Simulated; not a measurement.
# Ga2Sc2S8Na, a composed functional: a self-consistent calculation at fixed positions

Program: an electronic-structure code (development build), plane waves with its own PAW datasets. The cell is a crystal's, with a point defect. It was generated, and needn't be a real material.

## Input

Lengths are in Å, energies in eV and positions fractional. Keys for the starting density, mixing and convergence are left out.

```yaml
crystal:
  lattice:
    - [3.819866, 6.581999, -0.031131]
    - [-3.773744, 6.55537, 0.024052]
    - [-0.044198, -0.003274, 6.064143]
  atoms:
    - { symbol: Ga, position: [0.629707, 0.681781, 0.391644] }
    - { symbol: Ga, position: [0.302578, 0.37381, 0.570369] }
    - { symbol: Sc, position: [0.005385, 0.491705, 0.030851] }
    - { symbol: Sc, position: [0.510005, 0.023387, 0.990051] }
    - { symbol: S, position: [0.654864, 0.683517, 0.758625] }
    - { symbol: S, position: [0.330575, 0.36055, 0.258236] }
    - { symbol: S, position: [0.398529, 0.786188, 0.231292] }
    - { symbol: S, position: [0.874811, 0.337089, 0.2555] }
    - { symbol: S, position: [0.815076, 0.806729, 0.221802] }
    - { symbol: S, position: [0.16603, 0.221299, 0.743073] }
    - { symbol: S, position: [0.213604, 0.592315, 0.757295] }
    - { symbol: S, position: [0.650155, 0.189571, 0.760462] }
    - { symbol: Na, position: [0.999333, 0.972308, 0.504105] }
kpoints:
  mp_grid: { grid: [3, 3, 3], shift: [0.0, 0.0, 0.5] }
magnetization:
  spin_polarized: false
scf:
  occupations: { method: fermi_dirac }
  lower_state_search: "off"
hamiltonian:
  pseudopotentials: { kind: paw }
  xc:
    exchange: { pbe: { weight: 1.0, kappa: 0.6, mu: 0.2044 } }
    correlation: { pbe: { weight: 1.0, beta: 0.0608 } }
basis:
  ecutwfc: 420
```

## Result

- Free energy: -20481.9304 eV per cell, -1575.5331 eV per atom (its zero depends on the PAW datasets)
- Energy extrapolated to zero smearing: -20481.7510 eV per cell
- Valence electrons: 105
- k-points at the start of the run: 14
- Spin: not polarised

Electrons near each atom are the smooth valence density's integral over a sphere (radii in Å: Ga 1.40, Sc 1.40, S 1.32, Na 1.40). The spheres may overlap, only waves up to 11 Å⁻¹ are summed, and the values aren't ionic charges.

| Atom | Electrons |
|---|---|
| Ga 1 | 13.03 |
| Ga 2 | 13.52 |
| Sc 3 | 9.80 |
| Sc 4 | 9.54 |
| S 5 | 5.24 |
| S 6 | 5.65 |
| S 7 | 5.74 |
| S 8 | 5.25 |
| S 9 | 5.46 |
| S 10 | 5.40 |
| S 11 | 5.66 |
| S 12 | 5.16 |
| Na 13 | 8.22 |

Long-wave Fourier components of the smooth valence density, as its integral over the cell times exp(-iG·r), in electrons:

| h k l | d, Å | Re | Im |
|---|---|---|---|
| 1 0 0 | 6.594 | -6.73 | -2.45 |
| 1 1 0 | 6.569 | -24.6 | 2.96 |
| 0 1 0 | 6.554 | -11.7 | 1.01 |
| 0 0 1 | 6.064 | -7.64 | -3.27 |
| 1 0 -1 | 4.493 | -9.91 | 3.96 |
| 0 1 1 | 4.478 | 15.5 | -0.42 |
| 1 1 -1 | 4.458 | -3.10 | -2.29 |
| 1 1 1 | 4.453 | -28.7 | 1.44 |
| 1 0 1 | 4.434 | 11.3 | 4.47 |
| 0 1 -1 | 4.424 | -9.20 | -3.34 |
| 2 1 0 | 3.805 | 26.4 | 3.12 |
| 1 -1 0 | 3.796 | 12.5 | 13.7 |
| 1 2 0 | 3.782 | 28.5 | 0.91 |
| 2 0 0 | 3.297 | 3.12 | -3.79 |

This state isn't known to be the ground state.
